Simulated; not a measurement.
# Ir4As12, r2SCAN: a self-consistent calculation at fixed positions

Program: an electronic-structure code (development build), plane waves with its own PAW datasets. The cell is disordered. It was generated, and needn't be a real material.

## Input

Lengths are in Å, energies in eV and positions fractional. Keys for the starting density, mixing and convergence are left out.

```yaml
crystal:
  lattice:
    - [7.069311, 0.112058, 0.180219]
    - [1.081754, 6.293022, 0.428402]
    - [-0.652081, 0.231806, 7.483066]
  atoms:
    - { symbol: Ir, position: [0.385743, 0.274696, 0.803641] }
    - { symbol: Ir, position: [0.639769, 0.448594, 0.062763] }
    - { symbol: Ir, position: [0.979749, 0.531414, 0.646556] }
    - { symbol: Ir, position: [0.05652, 0.275732, 0.033105] }
    - { symbol: As, position: [0.523081, 0.525328, 0.529199] }
    - { symbol: As, position: [0.086459, 0.831262, 0.922404] }
    - { symbol: As, position: [0.849796, 0.222808, 0.398816] }
    - { symbol: As, position: [0.931767, 0.597924, 0.264959] }
    - { symbol: As, position: [0.299374, 0.62458, 0.218669] }
    - { symbol: As, position: [0.416129, 0.994005, 0.126577] }
    - { symbol: As, position: [0.680191, 0.868452, 0.436057] }
    - { symbol: As, position: [0.788174, 0.172788, 0.750678] }
    - { symbol: As, position: [0.347152, 0.211083, 0.418298] }
    - { symbol: As, position: [0.403748, 0.839647, 0.739884] }
    - { symbol: As, position: [0.794572, 0.00011, 0.114948] }
    - { symbol: As, position: [0.132007, 0.870481, 0.463788] }
kpoints:
  mp_grid: { grid: [3, 3, 3], shift: [0.0, 0.0, 0.0] }
magnetization:
  spin_polarized: false
scf:
  occupations: { method: fermi_dirac }
  lower_state_search: "off"
hamiltonian:
  pseudopotentials: { kind: paw }
  xc: r2scan
basis:
  ecutwfc: 500
```

## Result

- Free energy: -106156.5036 eV per cell, -6634.7815 eV per atom (its zero depends on the PAW datasets)
- Energy extrapolated to zero smearing: -106156.3026 eV per cell
- Valence electrons: 248
- k-points at the start of the run: 14
- Spin: not polarised

Electrons near each atom are the smooth valence density's integral over a sphere (radii in Å: Ir 1.40, As 1.40). The spheres may overlap, only waves up to 11 Å⁻¹ are summed, and the values aren't ionic charges.

| Atom | Electrons |
|---|---|
| Ir 1 | 15.56 |
| Ir 2 | 15.58 |
| Ir 3 | 15.51 |
| Ir 4 | 15.58 |
| As 5 | 13.89 |
| As 6 | 13.79 |
| As 7 | 13.90 |
| As 8 | 13.97 |
| As 9 | 13.95 |
| As 10 | 13.87 |
| As 11 | 13.92 |
| As 12 | 13.76 |
| As 13 | 13.79 |
| As 14 | 13.79 |
| As 15 | 13.98 |
| As 16 | 13.87 |

Long-wave Fourier components of the smooth valence density, as its integral over the cell times exp(-iG·r), in electrons:

| h k l | d, Å | Re | Im |
|---|---|---|---|
| 0 0 1 | 7.467 | -4.92 | -15.4 |
| 1 0 0 | 6.928 | 2.21 | -0.15 |
| 0 1 0 | 6.259 | 3.41 | -6.85 |
| 1 0 -1 | 5.288 | -2.94 | 0.75 |
| 1 1 0 | 5.164 | 11.4 | 2.36 |
| 0 1 1 | 5.040 | 17.2 | -12.5 |
| 1 0 1 | 4.892 | 13.5 | -10.3 |
| 0 1 -1 | 4.586 | -2.32 | -11.0 |
| 1 1 1 | 4.289 | 7.91 | 4.29 |
| 1 -1 0 | 4.255 | -19.1 | -6.11 |
| 1 1 -1 | 4.207 | 3.89 | -8.79 |
| 1 -1 -1 | 3.890 | -10.6 | 4.34 |
| 0 0 2 | 3.733 | 7.98 | -4.49 |
| 1 -1 1 | 3.530 | 3.92 | -3.90 |

This state isn't known to be the ground state.
